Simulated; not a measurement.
# Ge4Hf4O16, a composed functional: a self-consistent calculation at fixed positions

Program: an electronic-structure code (development build), plane waves with its own PAW datasets. The cell is strained, with displaced atoms. It was generated, and needn't be a real material.

## Input

Lengths are in Å, energies in eV and positions fractional. Keys for the starting density, mixing and convergence are left out.

```yaml
crystal:
  lattice:
    - [-2.70964, 7.65149, 5.265673]
    - [4.948991, -0.088699, -0.094577]
    - [2.532242, 2.552027, -5.349967]
  atoms:
    - { symbol: Ge, position: [0.999266, 0.00698, 0.996993] }
    - { symbol: Ge, position: [0.510101, 0.019757, 0.487239] }
    - { symbol: Ge, position: [0.378192, 0.221666, 0.883077] }
    - { symbol: Ge, position: [0.873664, 0.24444, 0.385707] }
    - { symbol: Hf, position: [0.248679, 0.515329, 0.255416] }
    - { symbol: Hf, position: [0.746519, 0.476973, 0.757591] }
    - { symbol: Hf, position: [0.129299, 0.741469, 0.630781] }
    - { symbol: Hf, position: [0.624733, 0.753005, 0.137291] }
    - { symbol: O, position: [0.131868, 0.369522, 0.961987] }
    - { symbol: O, position: [0.618368, 0.344877, 0.443839] }
    - { symbol: O, position: [0.048269, 0.150369, 0.402194] }
    - { symbol: O, position: [0.54983, 0.157292, 0.881024] }
    - { symbol: O, position: [0.462399, 0.835707, 0.288238] }
    - { symbol: O, position: [0.959685, 0.831001, 0.779251] }
    - { symbol: O, position: [0.282244, 0.514137, 0.60776] }
    - { symbol: O, position: [0.788336, 0.503553, 0.110933] }
    - { symbol: O, position: [0.250527, 0.900146, 0.905894] }
    - { symbol: O, position: [0.748335, 0.915022, 0.411904] }
    - { symbol: O, position: [0.334765, 0.104683, 0.504922] }
    - { symbol: O, position: [0.813809, 0.090991, 0.985861] }
    - { symbol: O, position: [0.425643, 0.45814, 0.072039] }
    - { symbol: O, position: [0.931033, 0.418489, 0.593663] }
    - { symbol: O, position: [0.082979, 0.731569, 0.256186] }
    - { symbol: O, position: [0.587143, 0.741321, 0.77899] }
kpoints:
  mp_grid: { grid: [2, 4, 3], shift: [0.5, 0.0, 0.0] }
magnetization:
  spin_polarized: false
scf:
  occupations: { method: fermi_dirac }
  lower_state_search: "off"
hamiltonian:
  pseudopotentials: { kind: paw }
  xc: { exchange: { rpbe: 0.78, rpw86: 0.22 }, correlation: lda }
basis:
  ecutwfc: 420
```

## Result

- Free energy: -89955.0824 eV per cell, -3748.1284 eV per atom (its zero depends on the PAW datasets)
- Energy extrapolated to zero smearing: -89955.0824 eV per cell
- Valence electrons: 256
- k-points at the start of the run: 12
- Spin: not polarised

Electrons near each atom are the smooth valence density's integral over a sphere (radii in Å: Ge 1.40, Hf 1.40, O 0.95). The spheres may overlap, only waves up to 11 Å⁻¹ are summed, and the values aren't ionic charges.

| Atom | Electrons |
|---|---|
| Ge 1 | 13.83 |
| Ge 2 | 14.80 |
| Ge 3 | 14.28 |
| Ge 4 | 14.58 |
| Hf 5 | 23.84 |
| Hf 6 | 23.84 |
| Hf 7 | 23.96 |
| Hf 8 | 23.99 |
| O 9 | 5.81 |
| O 10 | 6.02 |
| O 11 | 5.79 |
| O 12 | 5.86 |
| O 13 | 5.87 |
| O 14 | 5.79 |
| O 15 | 5.77 |
| O 16 | 5.76 |
| O 17 | 5.93 |
| O 18 | 5.92 |
| O 19 | 5.76 |
| O 20 | 5.82 |
| O 21 | 5.78 |
| O 22 | 5.86 |
| O 23 | 5.78 |
| O 24 | 5.73 |

Long-wave Fourier components of the smooth valence density, as the integral over the cell of the density times exp(-iG·r), in electrons:

| h k l | d, Å | Re | Im |
|---|---|---|---|
| 1 0 0 | 9.119 | -1.81 | 0.69 |
| 0 0 1 | 5.841 | -0.12 | 0.21 |
| 1 0 -1 | 5.278 | -3.52 | -1.64 |
| 1 0 1 | 4.624 | -17.3 | 22.4 |
| 2 0 0 | 4.559 | -17.0 | -21.9 |
| 1 -1 -1 | 4.546 | -21.4 | 17.1 |
| 0 1 0 | 4.412 | -16.4 | 15.7 |
| 1 -1 0 | 4.388 | -9.41 | 2.15 |
| 0 1 1 | 4.332 | 5.70 | 3.13 |
| 2 0 -1 | 3.877 | 0.34 | 2.39 |
| 2 -1 -1 | 3.847 | 0.51 | -1.23 |
| 1 1 0 | 3.655 | 3.96 | 3.37 |
| 2 -1 0 | 3.615 | -0.55 | 4.99 |
| 1 1 1 | 3.487 | 1.08 | -0.86 |

This state isn't known to be the ground state.
